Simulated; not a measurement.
# Cl8Tl2PdHg2, a composed functional: a self-consistent calculation at fixed positions

Program: an electronic-structure code (development build), plane waves with its own PAW datasets. The cell is a slab in vacuum. It was generated, and needn't be a real material.

## Input

Lengths are in Å, energies in eV and positions fractional. Keys for the starting density, mixing and convergence are left out.

```yaml
crystal:
  lattice:
    - [6.591167, 0.0, 0.0]
    - [3.230596, 5.931924, 0.0]
    - [0.0, 0.0, 25.07293764]
  atoms:
    - { symbol: Cl, position: [0.187232, 0.141185, 0.58785128] }
    - { symbol: Cl, position: [0.187103, 0.176145, 0.4475835] }
    - { symbol: Tl, position: [0.711165, 0.652627, 0.64698351] }
    - { symbol: Tl, position: [0.676298, 0.665161, 0.4086328] }
    - { symbol: Pd, position: [0.032609, 0.013526, 0.33901093] }
    - { symbol: Cl, position: [0.515018, 0.513329, 0.5181669] }
    - { symbol: Cl, position: [0.867646, 0.785208, 0.52094846] }
    - { symbol: Hg, position: [0.413668, 0.30353, 0.56220348] }
    - { symbol: Hg, position: [0.0387, 0.017397, 0.47865531] }
    - { symbol: Cl, position: [0.198361, 0.665813, 0.65862751] }
    - { symbol: Cl, position: [0.683218, 0.168342, 0.39263727] }
    - { symbol: Cl, position: [0.112863, 0.700176, 0.38153391] }
    - { symbol: Cl, position: [0.686475, 0.120151, 0.66098907] }
kpoints:
  mp_grid: { grid: [3, 3, 1], shift: [0.0, 0.5, 0.0] }
magnetization:
  spin_polarized: false
scf:
  occupations: { method: cold, width: 0.0975 }
  lower_state_search: "off"
hamiltonian:
  pseudopotentials: { kind: paw }
  xc:
    exchange: { pbe: { weight: 1.0, kappa: 1.044, mu: 0.1804 } }
    correlation: pbe
efield:
  axis: 3
  dipole_correction: true
basis:
  ecutwfc: 420
```

## Result

- Free energy: -65799.5920 eV per cell, -5061.5071 eV per atom (its zero depends on the PAW datasets)
- Energy extrapolated to zero smearing: -65799.5838 eV per cell
- Valence electrons: 140
- k-points at the start of the run: 5
- Spin: not polarised

Electrons near each atom are the smooth valence density's integral over a sphere (radii in Å: Cl 1.28, Tl 1.40, Pd 1.40, Hg 1.40). The spheres may overlap, only waves up to 11 Å⁻¹ are summed, and the values aren't ionic charges.

| Atom | Electrons |
|---|---|
| Cl 1 | 6.21 |
| Cl 2 | 6.79 |
| Tl 3 | 11.08 |
| Tl 4 | 11.09 |
| Pd 5 | 17.16 |
| Cl 6 | 6.38 |
| Cl 7 | 6.13 |
| Hg 8 | 18.72 |
| Hg 9 | 18.98 |
| Cl 10 | 6.02 |
| Cl 11 | 6.15 |
| Cl 12 | 6.26 |
| Cl 13 | 6.03 |

Long-wave Fourier components of the smooth valence density, as its integral over the cell times exp(-iG·r), in electrons:

| h k l | d, Å | Re | Im |
|---|---|---|---|
| 0 0 1 | 25.073 | -110 | -1.11 |
| 0 0 2 | 12.537 | 44.2 | 2.47 |
| 0 0 3 | 8.358 | 9.79 | -2.87 |
| 0 0 4 | 6.268 | -21.9 | 0.72 |
| 0 1 0 | 5.932 | 20.0 | -3.78 |
| 1 0 0 | 5.788 | 14.4 | -1.17 |
| 0 1 1 | 5.773 | -12.0 | -11.8 |
| 0 1 -1 | 5.773 | -17.1 | 25.1 |
| 1 1 0 | 5.735 | 22.6 | 4.13 |
| 1 0 1 | 5.640 | -10.4 | -18.2 |
| 1 0 -1 | 5.640 | -7.48 | 25.4 |
| 1 1 1 | 5.590 | -26.0 | -20.6 |
| 1 1 -1 | 5.590 | -5.39 | 14.0 |
| 0 1 2 | 5.362 | -4.32 | 10.0 |

This state isn't known to be the ground state.
